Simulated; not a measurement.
# Cs4P6, a composed functional: a self-consistent calculation at fixed positions

Program: an electronic-structure code (development build), plane waves with its own PAW datasets. The cell is a known structure type with other elements put in, then strained and with its atoms displaced. It was generated, and needn't be a real material.

## Input

Lengths are in Å, energies in eV and positions fractional. Keys for the starting density, mixing and convergence are left out.

```yaml
crystal:
  lattice:
    - [-4.956446, -0.195145, 4.692082]
    - [4.830363, -0.008373, 4.55717]
    - [0.07866, 7.589537, 4.459406]
  atoms:
    - { symbol: Cs, position: [0.724919, 0.299417, 0.005489] }
    - { symbol: Cs, position: [0.280559, 0.703796, 0.025923] }
    - { symbol: Cs, position: [0.724815, 0.23719, 0.517725] }
    - { symbol: Cs, position: [0.197041, 0.740533, 0.53814] }
    - { symbol: P, position: [0.12558, 0.098435, 0.159713] }
    - { symbol: P, position: [0.276392, 0.295446, 0.846138] }
    - { symbol: P, position: [0.87956, 0.841064, 0.888459] }
    - { symbol: P, position: [0.703616, 0.722464, 0.137463] }
    - { symbol: P, position: [0.862056, 0.862309, 0.268368] }
    - { symbol: P, position: [0.128234, 0.134302, 0.730909] }
kpoints:
  mp_grid: { grid: [3, 3, 3], shift: [0.0, 0.5, 0.0] }
magnetization:
  spin_polarized: false
scf:
  occupations: { method: cold, width: 0.1885 }
  lower_state_search: "off"
hamiltonian:
  pseudopotentials: { kind: paw }
  xc: { exchange: { b88: 0.12, slater: 0.88 }, correlation: pbe }
basis:
  ecutwfc: 420
```

## Result

- Free energy: -26189.0828 eV per cell, -2618.9083 eV per atom (its zero depends on the PAW datasets)
- Energy extrapolated to zero smearing: -26189.0828 eV per cell
- Valence electrons: 66
- k-points at the start of the run: 14
- Spin: not polarised

Electrons near each atom are the smooth valence density's integral over a sphere (radii in Å: Cs 1.40, P 1.39). The spheres may overlap, only waves up to 11 Å⁻¹ are summed, and the values aren't ionic charges.

| Atom | Electrons |
|---|---|
| Cs 1 | 6.68 |
| Cs 2 | 6.68 |
| Cs 3 | 6.66 |
| Cs 4 | 6.67 |
| P 5 | 4.59 |
| P 6 | 4.50 |
| P 7 | 4.88 |
| P 8 | 4.86 |
| P 9 | 4.76 |
| P 10 | 4.65 |

Long-wave Fourier components of the smooth valence density, as its integral over the cell times exp(-iG·r), in electrons:

| h k l | d, Å | Re | Im |
|---|---|---|---|
| 0 0 1 | 7.682 | 10.2 | 0.56 |
| 1 0 0 | 6.358 | 8.23 | 0.27 |
| 0 1 0 | 6.100 | 5.03 | 1.24 |
| 1 0 1 | 6.096 | 6.32 | 1.12 |
| 0 1 1 | 6.075 | 5.51 | 0.43 |
| 1 -1 0 | 4.890 | -1.03 | -2.37 |
| 1 1 1 | 4.620 | -4.49 | -3.04 |
| 1 0 -1 | 4.209 | -6.98 | -0.07 |
| 1 -1 -1 | 4.195 | 6.67 | 2.51 |
| 0 1 -1 | 4.064 | -7.57 | 2.32 |
| 1 -1 1 | 4.058 | 7.49 | 0.11 |
| 0 1 2 | 4.042 | -4.00 | 0.70 |
| 1 1 0 | 4.036 | 12.2 | 2.59 |
| 1 0 2 | 3.985 | -6.53 | 2.82 |

This state isn't known to be the ground state.
